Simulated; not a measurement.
# CuCrS2, a composed functional: a self-consistent calculation at fixed positions

Program: an electronic-structure code (development build), plane waves with its own PAW datasets. The cell is strained, with displaced atoms. It was generated, and needn't be a real material.

## Input

Lengths are in Å, energies in eV and positions fractional. Keys for the starting density, mixing and convergence are left out.

```yaml
crystal:
  lattice:
    - [1.754397, 3.032643, 0.001621]
    - [-1.743365, 3.026274, -0.00399]
    - [0.00635, -2.022083, 6.266883]
  atoms:
    - { symbol: Cu, position: [0.173443, 0.095586, 0.435095] }
    - { symbol: Cr, position: [0.962488, 0.015578, 0.00458] }
    - { symbol: S, position: [0.305137, 0.371383, 0.820715] }
    - { symbol: S, position: [0.737961, 0.788302, 0.176261] }
kpoints:
  mp_grid: { grid: [6, 6, 3], shift: [0.5, 0.0, 0.0] }
magnetization:
  spin_polarized: false
scf:
  occupations: { method: fermi_dirac, width: 0.0324 }
  lower_state_search: "off"
hamiltonian:
  pseudopotentials: { kind: paw }
  xc: { exchange: { pbe: 0.81, rpbe: 0.19 }, correlation: lda }
basis:
  ecutwfc: 420
```

## Result

- Free energy: -11900.7097 eV per cell, -2975.1774 eV per atom (its zero depends on the PAW datasets)
- Energy extrapolated to zero smearing: -11900.6999 eV per cell
- Valence electrons: 45
- k-points at the start of the run: 54
- Spin: not polarised

Electrons near each atom are the smooth valence density's integral over a sphere (radii in Å: Cu 1.40, Cr 1.40, S 1.32). The spheres may overlap, only waves up to 11 Å⁻¹ are summed, and the values aren't ionic charges.

| Atom | Electrons |
|---|---|
| Cu 1 | 18.29 |
| Cr 2 | 14.23 |
| S 3 | 5.61 |
| S 4 | 5.74 |

Long-wave Fourier components of the smooth valence density, as the integral over the cell of the density times exp(-iG·r), in electrons:

| h k l | d, Å | Re | Im |
|---|---|---|---|
| 0 0 1 | 6.266 | 0.69 | -7.29 |
| 0 0 2 | 3.133 | 16.3 | 10.2 |
| 1 0 0 | 2.996 | 14.8 | -10.5 |
| 1 1 -1 | 2.991 | 16.7 | 14.2 |
| 0 1 0 | 2.985 | 20.2 | -8.47 |
| 1 0 -1 | 2.885 | 3.04 | 17.5 |
| 1 1 0 | 2.883 | 3.84 | -10.2 |
| 0 1 -1 | 2.882 | -2.69 | 13.9 |
| 1 0 1 | 2.552 | 0.70 | 9.83 |
| 1 1 -2 | 2.547 | 0.15 | -8.38 |
| 0 1 1 | 2.540 | -2.41 | 0.18 |
| 0 1 -2 | 2.360 | 8.17 | -12.0 |
| 1 0 -2 | 2.358 | 1.26 | -9.49 |
| 1 1 1 | 2.358 | 2.09 | 14.8 |

This state isn't known to be the ground state. Spin polarisation was switched off, and a magnetic state may lie much lower.
